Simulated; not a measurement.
# Sm3Pd9, PBE: a self-consistent calculation at fixed positions

Program: an electronic-structure code (development build), plane waves with its own PAW datasets. The cell is a slab in vacuum. It was generated, and needn't be a real material.

## Input

Lengths are in Å, energies in eV and positions fractional. Keys for the starting density, mixing and convergence are left out.

```yaml
crystal:
  lattice:
    - [4.083961, 0.0, 0.0]
    - [0.190902, -3.940553, 0.0]
    - [0.0, 0.0, 20.871285]
  atoms:
    - { symbol: Sm, position: [0.973607, 0.99548, 0.142949] }
    - { symbol: Sm, position: [0.961673, 0.011528, 0.33581] }
    - { symbol: Sm, position: [0.944314, 0.99936, 0.529825] }
    - { symbol: Pd, position: [0.493497, 0.531855, 0.142868] }
    - { symbol: Pd, position: [0.442272, 0.519554, 0.331839] }
    - { symbol: Pd, position: [0.467968, 0.538219, 0.527257] }
    - { symbol: Pd, position: [0.493145, 0.998819, 0.046688] }
    - { symbol: Pd, position: [0.455716, 0.991405, 0.238935] }
    - { symbol: Pd, position: [0.450788, 0.013468, 0.431292] }
    - { symbol: Pd, position: [0.013201, 0.497641, 0.04879] }
    - { symbol: Pd, position: [0.968286, 0.511689, 0.239922] }
    - { symbol: Pd, position: [0.938794, 0.528403, 0.431745] }
kpoints:
  mp_grid: { grid: [5, 5, 1], shift: [0.5, 0.5, 0.0] }
magnetization:
  spin_polarized: false
scf:
  occupations: { method: fermi_dirac }
  lower_state_search: "off"
hamiltonian:
  pseudopotentials: { kind: paw }
  xc: pbe
basis:
  ecutwfc: 420
```

## Result

- Free energy: -87480.9519 eV per cell, -7290.0793 eV per atom (its zero depends on the PAW datasets)
- Energy extrapolated to zero smearing: -87479.7460 eV per cell
- Valence electrons: 210
- k-points at the start of the run: 13
- Spin: not polarised

Electrons near each atom are the smooth valence density's integral over a sphere (radii in Å: Sm 1.40, Pd 1.40). The spheres may overlap, only waves up to 11 Å⁻¹ are summed, and the values aren't ionic charges.

| Atom | Electrons |
|---|---|
| Sm 1 | 14.04 |
| Sm 2 | 14.04 |
| Sm 3 | 13.89 |
| Pd 4 | 17.47 |
| Pd 5 | 17.47 |
| Pd 6 | 17.39 |
| Pd 7 | 17.22 |
| Pd 8 | 17.48 |
| Pd 9 | 17.44 |
| Pd 10 | 17.24 |
| Pd 11 | 17.49 |
| Pd 12 | 17.46 |

Long-wave Fourier components of the smooth valence density, as its integral over the cell times exp(-iG·r), in electrons:

| h k l | d, Å | Re | Im |
|---|---|---|---|
| 0 0 1 | 20.871 | -24.9 | -110 |
| 0 0 2 | 10.436 | 23.9 | -12.6 |
| 0 0 3 | 6.957 | -18.4 | -23.1 |
| 0 0 4 | 5.218 | 18.1 | -20.5 |
| 0 0 5 | 4.174 | -7.49 | -12.3 |
| 1 0 0 | 4.079 | -9.24 | -2.01 |
| 1 0 1 | 4.003 | 0.11 | 2.25 |
| 1 0 -1 | 4.003 | 5.12 | -5.66 |
| 0 1 0 | 3.941 | -8.25 | 10.3 |
| 0 1 1 | 3.872 | 7.07 | 1.58 |
| 0 1 -1 | 3.872 | -2.65 | -7.50 |
| 1 0 2 | 3.799 | -0.04 | 3.88 |
| 1 0 -2 | 3.799 | -3.24 | 0.37 |
| 0 1 2 | 3.687 | 2.65 | 2.37 |

This state isn't known to be the ground state.
